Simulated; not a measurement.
# Tl2S4Al2, r2SCAN: a self-consistent calculation at fixed positions

Program: an electronic-structure code (development build), plane waves with its own PAW datasets. The cell is a known structure type with other elements put in, at an estimated volume. It was generated, and needn't be a real material.

## Input

Lengths are in Å, energies in eV and positions fractional. Keys for the starting density, mixing and convergence are left out.

```yaml
crystal:
  lattice:
    - [0.0, 0.0, 6.069357]
    - [3.901181, -3.901181, 3.034678]
    - [3.901181, 3.901181, -3.034678]
  atoms:
    - { symbol: Tl, position: [0.25, 0.0, 0.0] }
    - { symbol: Tl, position: [0.75, 0.0, 0.0] }
    - { symbol: S, position: [0.6667, 0.5, 0.8334] }
    - { symbol: S, position: [0.1667, 0.1666, 0.5] }
    - { symbol: S, position: [0.3333, 0.5, 0.1666] }
    - { symbol: S, position: [0.8333, 0.8334, 0.5] }
    - { symbol: Al, position: [0.75, 0.5, 0.5] }
    - { symbol: Al, position: [0.25, 0.5, 0.5] }
kpoints:
  mp_grid: { grid: [4, 3, 3], shift: [0.0, 0.5, 0.5] }
magnetization:
  spin_polarized: false
scf:
  occupations: { method: fermi_dirac, width: 0.0101 }
  lower_state_search: "off"
hamiltonian:
  pseudopotentials: { kind: paw }
  xc: r2scan
basis:
  ecutwfc: 500
```

## Result

- Free energy: -27628.7647 eV per cell, -3453.5956 eV per atom (its zero depends on the PAW datasets)
- Energy extrapolated to zero smearing: -27628.7647 eV per cell
- Valence electrons: 56
- k-points at the start of the run: 14
- Spin: not polarised

Electrons near each atom are the smooth valence density's integral over a sphere (radii in Å: Tl 1.40, S 1.32, Al 1.40). The spheres may overlap, only waves up to 11 Å⁻¹ are summed, and the values aren't ionic charges.

| Atom | Electrons |
|---|---|
| Tl 1 | 11.20 |
| Tl 2 | 11.20 |
| S 3 | 5.34 |
| S 4 | 5.34 |
| S 5 | 5.34 |
| S 6 | 5.34 |
| Al 7 | 2.12 |
| Al 8 | 2.12 |

Long-wave Fourier components of the smooth valence density, as the integral over the cell of the density times exp(-iG·r), in electrons:

| h k l | d, Å | Re | Im |
|---|---|---|---|
| 0 0 1 | 5.517 | 12.7 | 0.00 |
| 0 1 0 | 5.517 | 12.7 | 0.00 |
| 0 1 -1 | 3.901 | 11.9 | 0.00 |
| 0 1 1 | 3.901 | 11.9 | 0.00 |
| 2 1 -1 | 3.035 | -3.88 | 0.00 |
| 1 0 1 | 3.025 | -8.15 | 0.00 |
| 1 1 -2 | 3.025 | -8.15 | 0.00 |
| 1 -1 0 | 3.025 | 8.15 | 0.00 |
| 1 0 -2 | 3.025 | 8.15 | 0.00 |
| 1 1 1 | 3.025 | 8.16 | 0.00 |
| 1 2 -1 | 3.025 | 8.15 | 0.00 |
| 1 -1 -1 | 3.025 | -8.16 | 0.00 |
| 1 2 0 | 3.025 | -8.15 | 0.00 |
| 0 0 2 | 2.759 | 15.2 | 0.00 |

This state isn't known to be the ground state.
